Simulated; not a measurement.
# YBaFe2O5, LDA: a self-consistent calculation at fixed positions

Program: an electronic-structure code (development build), plane waves with its own PAW datasets. The cell matches entry 4313215 of the Crystallography Open Database, at 1.013 times its volume per atom.

## Input

Lengths are in Å, energies in eV and positions fractional. Keys for the starting density, mixing and convergence are left out.

```yaml
crystal:
  lattice:
    - [3.94855, 0.0, 0.0]
    - [0.0, 3.933848, 0.0]
    - [0.0, 0.0, 7.600464]
  atoms:
    - { symbol: "Y", position: [0.0, 0.0, 0.5] }
    - { symbol: Ba, position: [0.0, 0.0, 0.0] }
    - { symbol: Fe, position: [0.5, 0.5, 0.26414] }
    - { symbol: Fe, position: [0.5, 0.5, 0.73586] }
    - { symbol: O, position: [0.5, 0.5, 0.0] }
    - { symbol: O, position: [0.5, 0.0, 0.314] }
    - { symbol: O, position: [0.5, 0.0, 0.686] }
    - { symbol: O, position: [0.0, 0.5, 0.3125] }
    - { symbol: O, position: [0.0, 0.5, 0.6875] }
kpoints:
  mp_grid: { grid: [5, 5, 3], shift: [0.5, 0.5, 0.5] }
magnetization:
  spin_polarized: false
scf:
  occupations: { method: fermi_dirac }
  lower_state_search: "off"
hamiltonian:
  pseudopotentials: { kind: paw }
  xc: lda
basis:
  ecutwfc: 420
```

## Result

- Free energy: -21147.4083 eV per cell, -2349.7120 eV per atom (its zero depends on the PAW datasets)
- Energy extrapolated to zero smearing: -21147.2162 eV per cell
- Valence electrons: 83
- k-points at the start of the run: 18
- Spin: not polarised

Electrons near each atom are the smooth valence density's integral over a sphere (radii in Å: Y 1.40, Ba 1.40, Fe 1.40, O 0.95). The spheres may overlap, only waves up to 11 Å⁻¹ are summed, and the values aren't ionic charges.

| Atom | Electrons |
|---|---|
| Y 1 | 8.87 |
| Ba 2 | 7.36 |
| Fe 3 | 16.05 |
| Fe 4 | 16.05 |
| O 5 | 5.58 |
| O 6 | 5.62 |
| O 7 | 5.62 |
| O 8 | 5.62 |
| O 9 | 5.62 |

Long-wave Fourier components of the smooth valence density, as the integral over the cell of the density times exp(-iG·r), in electrons:

| h k l | d, Å | Re | Im |
|---|---|---|---|
| 0 0 1 | 7.601 | -7.09 | 0.00 |
| 1 0 0 | 3.949 | -18.9 | 0.00 |
| 0 1 0 | 3.934 | -18.9 | 0.00 |
| 0 0 2 | 3.800 | -22.5 | 0.00 |
| 1 0 1 | 3.504 | -4.39 | 0.00 |
| 1 0 -1 | 3.504 | -4.39 | 0.00 |
| 0 1 1 | 3.494 | -4.56 | 0.00 |
| 0 1 -1 | 3.494 | -4.56 | 0.00 |
| 1 1 0 | 2.787 | 16.7 | 0.00 |
| 1 -1 0 | 2.787 | 16.7 | 0.00 |
| 1 0 2 | 2.738 | 24.4 | 0.00 |
| 1 0 -2 | 2.738 | 24.4 | 0.00 |
| 0 1 2 | 2.733 | 24.6 | 0.00 |
| 0 1 -2 | 2.733 | 24.6 | 0.00 |

This state isn't known to be the ground state. Spin polarisation was switched off, and a magnetic state may lie much lower.
